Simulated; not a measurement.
# O6Ag4, PBE: a self-consistent calculation at fixed positions

Program: an electronic-structure code (development build), plane waves with its own PAW datasets. The cell is strained, with displaced atoms. It was generated, and needn't be a real material.

## Input

Lengths are in Å, energies in eV and positions fractional. Keys for the starting density, mixing and convergence are left out.

```yaml
crystal:
  lattice:
    - [0.012993, 0.003276, 3.616879]
    - [0.055896, -5.133513, 1.80375]
    - [6.378596, -0.062241, -1.785621]
  atoms:
    - { symbol: O, position: [0.849813, 0.019885, 0.029922] }
    - { symbol: O, position: [0.591955, 0.50547, 0.481737] }
    - { symbol: Ag, position: [0.570922, 0.746132, 0.89689] }
    - { symbol: Ag, position: [0.408489, 0.239725, 0.073385] }
    - { symbol: Ag, position: [0.480416, 0.223289, 0.599289] }
    - { symbol: Ag, position: [0.070248, 0.755588, 0.400243] }
    - { symbol: O, position: [0.931645, 0.546227, 0.160956] }
    - { symbol: O, position: [0.340503, 0.450345, 0.8374] }
    - { symbol: O, position: [0.487054, 0.021997, 0.332877] }
    - { symbol: O, position: [0.287919, 0.951228, 0.686226] }
kpoints:
  mp_grid: { grid: [6, 4, 3], shift: [0.5, 0.5, 0.0] }
magnetization:
  spin_polarized: false
scf:
  occupations: { method: methfessel_paxton, width: 0.0144 }
  lower_state_search: "off"
hamiltonian:
  pseudopotentials: { kind: paw }
  xc: pbe
basis:
  ecutwfc: 420
```

## Result

- Free energy: -33749.0112 eV per cell, -3374.9011 eV per atom (its zero depends on the PAW datasets)
- Energy extrapolated to zero smearing: -33749.0112 eV per cell
- Valence electrons: 112
- k-points at the start of the run: 36
- Spin: not polarised

Electrons near each atom are the smooth valence density's integral over a sphere (radii in Å: O 0.95, Ag 1.40). The spheres may overlap, only waves up to 11 Å⁻¹ are summed, and the values aren't ionic charges.

| Atom | Electrons |
|---|---|
| O 1 | 5.71 |
| O 2 | 5.60 |
| Ag 3 | 18.97 |
| Ag 4 | 18.95 |
| Ag 5 | 18.52 |
| Ag 6 | 18.51 |
| O 7 | 5.63 |
| O 8 | 5.67 |
| O 9 | 5.59 |
| O 10 | 5.80 |

Long-wave Fourier components of the smooth valence density, as its integral over the cell times exp(-iG·r), in electrons:

| h k l | d, Å | Re | Im |
|---|---|---|---|
| 0 0 1 | 6.384 | 2.06 | 1.26 |
| 0 1 0 | 5.134 | 4.01 | 0.54 |
| 0 1 1 | 4.039 | 0.87 | -2.39 |
| 0 1 -1 | 3.964 | -3.43 | -2.87 |
| 1 1 0 | 3.305 | -11.8 | 23.2 |
| 1 0 0 | 3.298 | -29.3 | -9.31 |
| 1 0 -1 | 3.297 | -9.05 | 25.8 |
| 1 1 -1 | 3.283 | -25.4 | -12.8 |
| 0 0 2 | 3.192 | 18.6 | 2.15 |
| 0 1 2 | 2.734 | -39.3 | -8.66 |
| 0 1 -2 | 2.688 | 38.1 | -0.70 |
| 1 1 1 | 2.678 | -1.32 | -6.49 |
| 1 0 1 | 2.663 | -6.23 | -11.7 |
| 1 0 -2 | 2.662 | -4.35 | -4.08 |

This state isn't known to be the ground state.
